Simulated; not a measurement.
# Ir4Ho2, PBE: a self-consistent calculation at fixed positions

Program: an electronic-structure code (development build), plane waves with its own PAW datasets. The cell matches entry 1523599 of the Crystallography Open Database, at 0.985 times its volume per atom.

## Input

Lengths are in Å, energies in eV and positions fractional. Keys for the starting density, mixing and convergence are left out.

```yaml
crystal:
  lattice:
    - [0.0, 3.732646, 3.732646]
    - [3.732646, 0.0, 3.732646]
    - [3.732646, 3.732646, 0.0]
  atoms:
    - { symbol: Ir, position: [0.625, 0.625, 0.625] }
    - { symbol: Ir, position: [0.125, 0.625, 0.625] }
    - { symbol: Ir, position: [0.625, 0.625, 0.125] }
    - { symbol: Ir, position: [0.625, 0.125, 0.625] }
    - { symbol: Ho, position: [0.0, 0.0, 0.0] }
    - { symbol: Ho, position: [0.25, 0.25, 0.25] }
kpoints:
  mp_grid: { grid: [4, 4, 4], shift: [0.0, 0.0, 0.0] }
magnetization:
  spin_polarized: false
scf:
  occupations: { method: fermi_dirac }
  lower_state_search: "off"
hamiltonian:
  pseudopotentials: { kind: paw }
  xc: pbe
basis:
  ecutwfc: 420
```

## Result

- Free energy: -70379.3145 eV per cell, -11729.8858 eV per atom (its zero depends on the PAW datasets)
- Energy extrapolated to zero smearing: -70378.6285 eV per cell
- Valence electrons: 110
- k-points at the start of the run: 8
- Spin: not polarised

Electrons near each atom are the smooth valence density's integral over a sphere (radii in Å: Ir 1.40, Ho 1.40). The spheres may overlap, only waves up to 11 Å⁻¹ are summed, and the values aren't ionic charges.

| Atom | Electrons |
|---|---|
| Ir 1 | 16.21 |
| Ir 2 | 16.21 |
| Ir 3 | 16.21 |
| Ir 4 | 16.21 |
| Ho 5 | 19.08 |
| Ho 6 | 19.08 |

Long-wave Fourier components of the smooth valence density, as its integral over the cell times exp(-iG·r), in electrons:

| h k l | d, Å | Re | Im |
|---|---|---|---|
| 0 0 1 | 4.310 | -1.77 | 1.77 |
| 0 1 0 | 4.310 | -1.77 | 1.77 |
| 1 0 0 | 4.310 | -1.77 | 1.77 |
| 1 1 1 | 4.310 | -1.77 | -1.77 |
| 0 1 -1 | 2.639 | 24.5 | 0.00 |
| 1 0 -1 | 2.639 | 24.5 | 0.00 |
| 1 1 2 | 2.639 | 24.5 | 0.00 |
| 1 -1 0 | 2.639 | 24.5 | 0.00 |
| 1 2 1 | 2.639 | 24.5 | 0.00 |
| 2 1 1 | 2.639 | 24.5 | 0.00 |
| 0 1 2 | 2.251 | 20.5 | 20.5 |
| 0 2 1 | 2.251 | 20.5 | 20.5 |
| 1 0 2 | 2.251 | 20.5 | 20.5 |
| 1 -1 1 | 2.251 | 20.5 | -20.5 |

This state isn't known to be the ground state.
